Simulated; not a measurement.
# F3RbCa, PBE: a self-consistent calculation at fixed positions

Program: an electronic-structure code (development build), plane waves with its own PAW datasets. The cell matches entry 1530112 of the Crystallography Open Database, at 0.971 times its volume per atom.

## Input

Lengths are in Å, energies in eV and positions fractional. Keys for the starting density, mixing and convergence are left out.

```yaml
crystal:
  lattice:
    - [4.401894, 0.0, 0.0]
    - [0.0, 4.401894, 0.0]
    - [0.0, 0.0, 4.401894]
  atoms:
    - { symbol: F, position: [0.0, 0.5, 0.5] }
    - { symbol: F, position: [0.5, 0.0, 0.5] }
    - { symbol: F, position: [0.5, 0.5, 0.0] }
    - { symbol: Rb, position: [0.0, 0.0, 0.0] }
    - { symbol: Ca, position: [0.5, 0.5, 0.5] }
kpoints:
  mp_grid: { grid: [4, 4, 4], shift: [0.0, 0.0, 0.0] }
magnetization:
  spin_polarized: false
scf:
  occupations: { method: gaussian, width: 0.075 }
  lower_state_search: "off"
hamiltonian:
  pseudopotentials: { kind: paw }
  xc: pbe
basis:
  ecutwfc: 420
```

## Result

- Free energy: -7518.1510 eV per cell, -1503.6302 eV per atom (its zero depends on the PAW datasets)
- Energy extrapolated to zero smearing: -7518.1510 eV per cell
- Valence electrons: 40
- k-points at the start of the run: 10
- Spin: not polarised

Electrons near each atom are the smooth valence density's integral over a sphere (radii in Å: F 0.96, Rb 1.40, Ca 1.40). The spheres may overlap, only waves up to 11 Å⁻¹ are summed, and the values aren't ionic charges.

| Atom | Electrons |
|---|---|
| F 1 | 6.73 |
| F 2 | 6.73 |
| F 3 | 6.73 |
| Rb 4 | 7.46 |
| Ca 5 | 8.79 |

Long-wave Fourier components of the smooth valence density, as the integral over the cell of the density times exp(-iG·r), in electrons:

| h k l | d, Å | Re | Im |
|---|---|---|---|
| 0 0 1 | 4.402 | -7.66 | 0.00 |
| 0 1 0 | 4.402 | -7.66 | 0.00 |
| 1 0 0 | 4.402 | -7.66 | 0.00 |
| 0 1 1 | 3.113 | 4.55 | 0.00 |
| 0 1 -1 | 3.113 | 4.55 | 0.00 |
| 1 0 1 | 3.113 | 4.55 | 0.00 |
| 1 0 -1 | 3.113 | 4.55 | 0.00 |
| 1 1 0 | 3.113 | 4.55 | 0.00 |
| 1 -1 0 | 3.113 | 4.55 | 0.00 |
| 1 1 1 | 2.541 | 13.4 | 0.00 |
| 1 1 -1 | 2.541 | 13.4 | 0.00 |
| 1 -1 1 | 2.541 | 13.4 | 0.00 |
| 1 -1 -1 | 2.541 | 13.4 | 0.00 |
| 0 0 2 | 2.201 | 19.8 | 0.00 |

This state isn't known to be the ground state.
